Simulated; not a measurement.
# Pb8F8Cl4, r2SCAN: a self-consistent calculation at fixed positions

Program: an electronic-structure code (development build), plane waves with its own PAW datasets. The cell is disordered. It was generated, and needn't be a real material.

## Input

Lengths are in Å, energies in eV and positions fractional. Keys for the starting density, mixing and convergence are left out.

```yaml
crystal:
  lattice:
    - [8.079629, 1.867449, -1.071024]
    - [-0.18264, 6.658703, 1.010561]
    - [0.455199, -0.727747, 7.86533]
  atoms:
    - { symbol: Pb, position: [0.237424, 0.532174, 0.702178] }
    - { symbol: Pb, position: [0.877862, 0.42273, 0.539428] }
    - { symbol: Pb, position: [0.969991, 0.023041, 0.907048] }
    - { symbol: Pb, position: [0.627262, 0.361287, 0.839962] }
    - { symbol: Pb, position: [0.233979, 0.163987, 0.442121] }
    - { symbol: Pb, position: [0.945822, 0.898575, 0.51066] }
    - { symbol: Pb, position: [0.078491, 0.426924, 0.05437] }
    - { symbol: Pb, position: [0.448113, 0.420287, 0.218132] }
    - { symbol: F, position: [0.547363, 0.740157, 0.358579] }
    - { symbol: F, position: [0.627287, 0.711533, 0.653942] }
    - { symbol: F, position: [0.109797, 0.918757, 0.231698] }
    - { symbol: F, position: [0.104335, 0.620581, 0.335278] }
    - { symbol: F, position: [0.907026, 0.674854, 0.797284] }
    - { symbol: F, position: [0.392137, 0.790291, 0.542902] }
    - { symbol: F, position: [0.575232, 0.828039, 0.97975] }
    - { symbol: F, position: [0.908149, 0.799513, 0.178167] }
    - { symbol: Cl, position: [0.753776, 0.546858, 0.167928] }
    - { symbol: Cl, position: [0.615818, 0.14442, 0.514409] }
    - { symbol: Cl, position: [0.305184, 0.818823, 0.038217] }
    - { symbol: Cl, position: [0.750097, 0.124533, 0.181954] }
kpoints:
  mp_grid: { grid: [3, 3, 3], shift: [0.0, 0.5, 0.5] }
magnetization:
  spin_polarized: false
scf:
  occupations: { method: fermi_dirac }
  lower_state_search: "off"
hamiltonian:
  pseudopotentials: { kind: paw }
  xc: r2scan
basis:
  ecutwfc: 500
```

## Result

- Free energy: -106170.5099 eV per cell, -5308.5255 eV per atom (its zero depends on the PAW datasets)
- Energy extrapolated to zero smearing: -106170.3283 eV per cell
- Valence electrons: 196
- k-points at the start of the run: 14
- Spin: not polarised

Electrons near each atom are the smooth valence density's integral over a sphere (radii in Å: Pb 1.40, F 0.96, Cl 1.28). The spheres may overlap, only waves up to 11 Å⁻¹ are summed, and the values aren't ionic charges.

| Atom | Electrons |
|---|---|
| Pb 1 | 11.85 |
| Pb 2 | 11.80 |
| Pb 3 | 11.77 |
| Pb 4 | 11.80 |
| Pb 5 | 11.83 |
| Pb 6 | 11.79 |
| Pb 7 | 11.79 |
| Pb 8 | 11.77 |
| F 9 | 6.57 |
| F 10 | 6.57 |
| F 11 | 6.63 |
| F 12 | 6.64 |
| F 13 | 6.65 |
| F 14 | 6.56 |
| F 15 | 6.56 |
| F 16 | 6.64 |
| Cl 17 | 6.09 |
| Cl 18 | 6.17 |
| Cl 19 | 6.06 |
| Cl 20 | 6.18 |

Long-wave Fourier components of the smooth valence density, as its integral over the cell times exp(-iG·r), in electrons:

| h k l | d, Å | Re | Im |
|---|---|---|---|
| 1 0 0 | 8.187 | 18.1 | 5.15 |
| 0 0 1 | 7.856 | -8.64 | -9.15 |
| 0 1 0 | 6.615 | -15.7 | 16.6 |
| 1 0 -1 | 5.988 | 12.2 | 6.89 |
| 1 1 0 | 5.674 | 10.7 | 6.24 |
| 1 0 1 | 5.395 | -7.09 | 5.52 |
| 0 1 1 | 5.256 | -3.27 | -8.92 |
| 0 1 -1 | 4.885 | -3.95 | 4.95 |
| 1 -1 0 | 4.742 | 10.6 | -0.53 |
| 1 1 -1 | 4.618 | 5.64 | 4.89 |
| 1 1 1 | 4.582 | 11.2 | 6.83 |
| 1 -1 -1 | 4.280 | 8.17 | 11.1 |
| 2 0 0 | 4.094 | 15.1 | -7.21 |
| 0 0 2 | 3.928 | 8.05 | -6.50 |

This state isn't known to be the ground state.
